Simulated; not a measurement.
# S4C4Pb2N4, a composed functional: a self-consistent calculation at fixed positions

Program: an electronic-structure code (development build), plane waves with its own PAW datasets. The cell is a slab in vacuum. It was generated, and needn't be a real material.

## Input

Lengths are in Å, energies in eV and positions fractional. Keys for the starting density, mixing and convergence are left out.

```yaml
crystal:
  lattice:
    - [5.818864, 0.0, 0.0]
    - [0.267996, -8.192814, 0.0]
    - [0.0, 0.0, 16.051592]
  atoms:
    - { symbol: S, position: [0.592215, 0.84189, 0.312156] }
    - { symbol: S, position: [0.776349, 0.671973, 0.116933] }
    - { symbol: S, position: [0.848511, 0.175807, 0.078419] }
    - { symbol: S, position: [0.653546, 0.341454, 0.270823] }
    - { symbol: C, position: [0.82484, 0.908456, 0.275829] }
    - { symbol: C, position: [0.774532, 0.600531, 0.020858] }
    - { symbol: C, position: [0.601943, 0.105044, 0.113091] }
    - { symbol: C, position: [0.279946, 0.396586, 0.035943] }
    - { symbol: Pb, position: [0.295059, 0.757319, 0.161246] }
    - { symbol: Pb, position: [0.152566, 0.262353, 0.231418] }
    - { symbol: "N", position: [0.998376, 0.955951, 0.252044] }
    - { symbol: "N", position: [0.156881, 0.564396, 0.290229] }
    - { symbol: "N", position: [0.43431, 0.055423, 0.138889] }
    - { symbol: "N", position: [0.285618, 0.452415, 0.099817] }
kpoints:
  mp_grid: { grid: [3, 3, 1], shift: [0.0, 0.0, 0.0] }
magnetization:
  spin_polarized: false
scf:
  occupations: { method: fermi_dirac }
  lower_state_search: "off"
hamiltonian:
  pseudopotentials: { kind: paw }
  xc: { exchange: r2scan, correlation: pbe }
basis:
  ecutwfc: 500
```

## Result

- Free energy: -29991.9672 eV per cell, -2142.2834 eV per atom (its zero depends on the PAW datasets)
- Energy extrapolated to zero smearing: -29991.7878 eV per cell
- Valence electrons: 88
- k-points at the start of the run: 5
- Spin: not polarised

Electrons near each atom are the smooth valence density's integral over a sphere (radii in Å: S 1.32, C 1.06, Pb 1.40, N 1.02). The spheres may overlap, only waves up to 11 Å⁻¹ are summed, and the values aren't ionic charges.

| Atom | Electrons |
|---|---|
| S 1 | 5.70 |
| S 2 | 5.56 |
| S 3 | 5.52 |
| S 4 | 4.91 |
| C 5 | 4.97 |
| C 6 | 3.41 |
| C 7 | 4.90 |
| C 8 | 4.63 |
| Pb 9 | 11.71 |
| Pb 10 | 11.67 |
| N 11 | 5.37 |
| N 12 | 4.18 |
| N 13 | 5.41 |
| N 14 | 5.47 |

Long-wave Fourier components of the smooth valence density, as its integral over the cell times exp(-iG·r), in electrons:

| h k l | d, Å | Re | Im |
|---|---|---|---|
| 0 0 1 | 16.052 | 31.1 | -66.8 |
| 0 1 0 | 8.193 | -0.50 | -0.48 |
| 0 0 2 | 8.026 | -27.3 | -30.2 |
| 0 1 1 | 7.297 | -4.05 | -5.39 |
| 0 1 -1 | 7.297 | -4.23 | 2.02 |
| 1 0 0 | 5.816 | 0.64 | -10.0 |
| 0 1 2 | 5.733 | -8.44 | -0.55 |
| 0 1 -2 | 5.733 | -7.62 | 0.67 |
| 1 0 1 | 5.468 | -13.2 | -6.28 |
| 1 0 -1 | 5.468 | 8.01 | -2.34 |
| 0 0 3 | 5.351 | -7.55 | 5.17 |
| 1 1 0 | 4.817 | -4.51 | 4.02 |
| 1 0 2 | 4.709 | -16.0 | 14.0 |
| 1 0 -2 | 4.709 | 4.23 | 5.30 |

This state isn't known to be the ground state.
